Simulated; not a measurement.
# Se4TiCrCu2, PBE +U: a self-consistent calculation at fixed positions

Program: an electronic-structure code (development build), plane waves with its own PAW datasets. The cell is a known structure type with other elements put in, at an estimated volume. It was generated, and needn't be a real material.

## Input

Lengths are in Å, energies in eV and positions fractional. Keys for the starting density, mixing and convergence are left out.

```yaml
crystal:
  lattice:
    - [0.0, 5.522078, 0.0]
    - [5.522078, 0.0, 0.0]
    - [2.761039, 2.761039, -5.397366]
  atoms:
    - { symbol: Se, position: [0.39975, 0.39975, 0.7247] }
    - { symbol: Se, position: [0.60025, 0.12445, 0.2753] }
    - { symbol: Se, position: [0.87555, 0.87555, 0.7247] }
    - { symbol: Se, position: [0.12445, 0.60025, 0.2753] }
    - { symbol: Ti, position: [0.5, 0.5, 0.0], spin: 1, spin_axis: [-0.99216, 0.00704, -0.1248] }
    - { symbol: Cr, position: [0.0, 0.0, 0.0], spin: 3, spin_axis: [-0.52135, -0.74606, 0.41423] }
    - { symbol: Cu, position: [0.75, 0.25, 0.5], spin: 1, spin_axis: [0.22495, 0.93635, 0.26954] }
    - { symbol: Cu, position: [0.25, 0.75, 0.5], spin: 1, spin_axis: [0.10962, 0.98604, -0.12534] }
kpoints:
  mp_grid: { grid: [4, 4, 4], shift: [0.0, 0.0, 0.0] }
magnetization:
  noncollinear: true
  spin_orbit: false
scf:
  occupations: { method: fermi_dirac, width: 0.0184 }
hamiltonian:
  pseudopotentials: { kind: paw }
  xc: pbe
  hubbard:
    sites:
      - { species: Cr, l: d, u_eff: 1.88 }
      - { species: Cu, l: d, u_eff: 6.16 }
      - { species: Ti, l: d, u_eff: 3.04 }
    projectors: all-electron-ortho-atomic
basis:
  ecutwfc: 420
```

## Result

- Free energy: -41002.0887 eV per cell, -5125.2611 eV per atom (its zero depends on the PAW datasets)
- Energy extrapolated to zero smearing: -41002.0879 eV per cell
- Valence electrons: 128
- k-points at the start of the run: 64
- Spin: spinor wavefunctions
- Total spin moment of the cell: about (-2.2, -2.9, 1.6) μB

Electrons near each atom are the smooth valence density's integral over a sphere (radii in Å: Se 1.40, Ti 1.40, Cr 1.40, Cu 1.40). The spheres may overlap, only waves up to 11 Å⁻¹ are summed, and the values aren't ionic charges. The spin moments are the program's own, under a smooth weight round each atom that overlaps its neighbours', so an atom can show some of a neighbour's spin and they needn't add up to the total.

| Atom | Electrons | Spin moment (x, y, z), μB |
|---|---|---|
| Se 1 | 15.35 | 0.03, 0.03, -0.02 |
| Se 2 | 15.35 | 0.03, 0.03, -0.02 |
| Se 3 | 15.35 | 0.03, 0.03, -0.02 |
| Se 4 | 15.35 | 0.03, 0.03, -0.02 |
| Ti 5 | 11.04 | -0.16, -0.22, 0.12 |
| Cr 6 | 13.06 | -1.83, -2.44, 1.33 |
| Cu 7 | 19.00 | 0.01, 0.02, -0.01 |
| Cu 8 | 19.00 | 0.01, 0.02, -0.01 |

Eigenvalues of the Hubbard occupation matrices (spin and orbital together):

- Ti 5 3d: 0.13 0.13 0.18 0.25 0.27 0.28 0.28 0.29 0.39 0.39
- Cr 6 3d: 0.04 0.04 0.09 0.09 0.12 0.54 0.93 0.93 0.98 0.99
- Cu 7 3d: 0.97 0.98 0.98 0.98 0.99 0.99 0.99 0.99 0.99 0.99
- Cu 8 3d: 0.97 0.98 0.98 0.98 0.99 0.99 0.99 0.99 0.99 0.99

Long-wave Fourier components of the smooth valence density, as its integral over the cell times exp(-iG·r), in electrons:

| h k l | d, Å | Re | Im |
|---|---|---|---|
| 0 0 1 | 5.397 | -21.6 | 0.00 |
| 0 1 0 | 4.916 | -0.53 | 0.00 |
| 0 1 1 | 4.916 | -0.53 | 0.00 |
| 1 0 0 | 4.916 | -0.53 | 0.00 |
| 1 0 1 | 4.916 | -0.53 | 0.00 |
| 1 1 1 | 3.905 | -12.6 | 0.00 |
| 1 -1 0 | 3.905 | -12.6 | 0.00 |
| 1 1 0 | 3.164 | 47.0 | 44.3 |
| 1 1 2 | 3.164 | 47.0 | -44.3 |
| 1 -1 1 | 3.164 | 47.0 | 44.3 |
| 1 -1 -1 | 3.164 | 47.0 | -44.3 |
| 0 1 2 | 3.015 | 5.04 | 0.00 |
| 0 1 -1 | 3.015 | 5.04 | 0.00 |
| 1 0 2 | 3.015 | 5.04 | 0.00 |

This state isn't known to be the ground state.
